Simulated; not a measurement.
# Bi2P4F8Li2, r2SCAN: a self-consistent calculation at fixed positions

Program: an electronic-structure code (development build), plane waves with its own PAW datasets. The cell is a known structure type with other elements put in, at an estimated volume, with no exact symmetry. It was generated, and needn't be a real material.

## Input

Lengths are in Å, energies in eV and positions fractional. Keys for the starting density, mixing and convergence are left out.

```yaml
crystal:
  lattice:
    - [7.40586217, 0.00970532, 0.00382615]
    - [0.00970532, 7.281847, -0.02356663]
    - [0.00241084, -0.01485283, 4.59169082]
  atoms:
    - { symbol: Bi, position: [0.228314, 0.266714, 0.508256] }
    - { symbol: Bi, position: [0.739597, 0.762448, 0.506627] }
    - { symbol: P, position: [0.009247, 0.987178, 0.994405] }
    - { symbol: P, position: [0.500417, 0.982401, 0.004716] }
    - { symbol: P, position: [0.532881, 0.517816, 0.004028] }
    - { symbol: P, position: [0.01021, 0.50103, 0.990314] }
    - { symbol: F, position: [0.25557, 0.958373, 0.240471] }
    - { symbol: F, position: [0.505903, 0.243037, 0.235309] }
    - { symbol: F, position: [0.238891, 0.527621, 0.269873] }
    - { symbol: F, position: [0.982906, 0.262652, 0.239733] }
    - { symbol: F, position: [0.729291, 0.030411, 0.701762] }
    - { symbol: F, position: [0.019926, 0.749149, 0.793257] }
    - { symbol: F, position: [0.726756, 0.486903, 0.785013] }
    - { symbol: F, position: [0.475104, 0.739264, 0.772867] }
    - { symbol: Li, position: [0.752411, 0.260362, 0.567646] }
    - { symbol: Li, position: [0.290369, 0.756073, 0.495209] }
kpoints:
  mp_grid: { grid: [3, 3, 4], shift: [0.0, 0.5, 0.0] }
magnetization:
  spin_polarized: false
scf:
  occupations: { method: fermi_dirac }
  lower_state_search: "off"
hamiltonian:
  pseudopotentials: { kind: paw }
  xc: r2scan
basis:
  ecutwfc: 500
```

## Result

- Free energy: -34737.8011 eV per cell, -2171.1126 eV per atom (its zero depends on the PAW datasets)
- Energy extrapolated to zero smearing: -34737.7022 eV per cell
- Valence electrons: 112
- k-points at the start of the run: 19
- Spin: not polarised

Electrons near each atom are the smooth valence density's integral over a sphere (radii in Å: Bi 1.40, P 1.39, F 0.96, Li 1.40). The spheres may overlap, only waves up to 11 Å⁻¹ are summed, and the values aren't ionic charges.

| Atom | Electrons |
|---|---|
| Bi 1 | 12.61 |
| Bi 2 | 12.66 |
| P 3 | 4.15 |
| P 4 | 4.13 |
| P 5 | 4.66 |
| P 6 | 4.22 |
| F 7 | 6.71 |
| F 8 | 6.69 |
| F 9 | 6.73 |
| F 10 | 6.73 |
| F 11 | 6.76 |
| F 12 | 6.74 |
| F 13 | 6.80 |
| F 14 | 6.77 |
| Li 15 | 3.24 |
| Li 16 | 3.29 |

Long-wave Fourier components of the smooth valence density, as its integral over the cell times exp(-iG·r), in electrons:

| h k l | d, Å | Re | Im |
|---|---|---|---|
| 1 0 0 | 7.406 | -1.22 | -0.53 |
| 0 1 0 | 7.282 | -1.29 | 2.33 |
| 1 1 0 | 5.199 | -12.5 | -1.63 |
| 1 -1 0 | 5.185 | 9.97 | 4.36 |
| 0 0 1 | 4.592 | -11.0 | 1.17 |
| 1 0 1 | 3.904 | -20.9 | -1.48 |
| 1 0 -1 | 3.901 | 21.7 | 1.25 |
| 0 1 -1 | 3.895 | 16.2 | 2.65 |
| 0 1 1 | 3.873 | -19.7 | 1.80 |
| 2 0 0 | 3.703 | -12.8 | -6.60 |
| 0 2 0 | 3.641 | -14.2 | 3.33 |
| 1 1 -1 | 3.448 | 14.4 | -4.21 |
| 1 -1 1 | 3.447 | -13.4 | -6.64 |
| 1 1 1 | 3.435 | 14.6 | -1.48 |

This state isn't known to be the ground state.
